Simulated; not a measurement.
# SrGeO3, PBEsol: a self-consistent calculation at fixed positions

Program: an electronic-structure code (development build), plane waves with its own PAW datasets. The cell is strained, with displaced atoms. It was generated, and needn't be a real material.

## Input

Lengths are in Å, energies in eV and positions fractional. Keys for the starting density, mixing and convergence are left out.

```yaml
crystal:
  lattice:
    - [3.893193, -0.007857, -0.010401]
    - [-0.007857, 3.870689, -4.5e-05]
    - [-0.010401, -4.5e-05, 3.833859]
  atoms:
    - { symbol: Sr, position: [0.00786, 0.990424, 0.992712] }
    - { symbol: Ge, position: [0.492234, 0.489851, 0.48078] }
    - { symbol: O, position: [0.034297, 0.480543, 0.492083] }
    - { symbol: O, position: [0.510321, 0.959879, 0.481441] }
    - { symbol: O, position: [0.503261, 0.502631, 0.998127] }
kpoints:
  mp_grid: { grid: [5, 5, 5], shift: [0.0, 0.0, 0.5] }
magnetization:
  spin_polarized: false
scf:
  occupations: { method: fermi_dirac, width: 0.0155 }
  lower_state_search: "off"
hamiltonian:
  pseudopotentials: { kind: paw }
  xc: pbesol
basis:
  ecutwfc: 420
```

## Result

- Free energy: -9431.8239 eV per cell, -1886.3648 eV per atom (its zero depends on the PAW datasets)
- Energy extrapolated to zero smearing: -9431.8239 eV per cell
- Valence electrons: 42
- k-points at the start of the run: 63
- Spin: not polarised

Electrons near each atom are the smooth valence density's integral over a sphere (radii in Å: Sr 1.40, Ge 1.40, O 0.95). The spheres may overlap, only waves up to 11 Å⁻¹ are summed, and the values aren't ionic charges.

| Atom | Electrons |
|---|---|
| Sr 1 | 8.04 |
| Ge 2 | 14.38 |
| O 3 | 5.76 |
| O 4 | 5.75 |
| O 5 | 5.74 |

Long-wave Fourier components of the smooth valence density, as its integral over the cell times exp(-iG·r), in electrons:

| h k l | d, Å | Re | Im |
|---|---|---|---|
| 1 0 0 | 3.893 | -9.86 | -1.50 |
| 0 1 0 | 3.871 | -9.86 | 0.44 |
| 0 0 1 | 3.834 | -9.63 | -1.80 |
| 1 -1 0 | 2.751 | 9.32 | 2.17 |
| 1 1 0 | 2.739 | 8.88 | 0.51 |
| 1 0 -1 | 2.739 | 8.90 | -0.54 |
| 1 0 1 | 2.724 | 8.74 | 2.48 |
| 0 1 -1 | 2.724 | 8.83 | -0.61 |
| 0 1 1 | 2.724 | 8.87 | 1.30 |
| 1 -1 -1 | 2.239 | 4.96 | -2.25 |
| 1 1 -1 | 2.233 | 5.42 | -0.46 |
| 1 -1 1 | 2.231 | 5.29 | -2.72 |
| 1 1 1 | 2.225 | 5.47 | -0.88 |
| 2 0 0 | 1.947 | 17.7 | -1.23 |

This state isn't known to be the ground state.
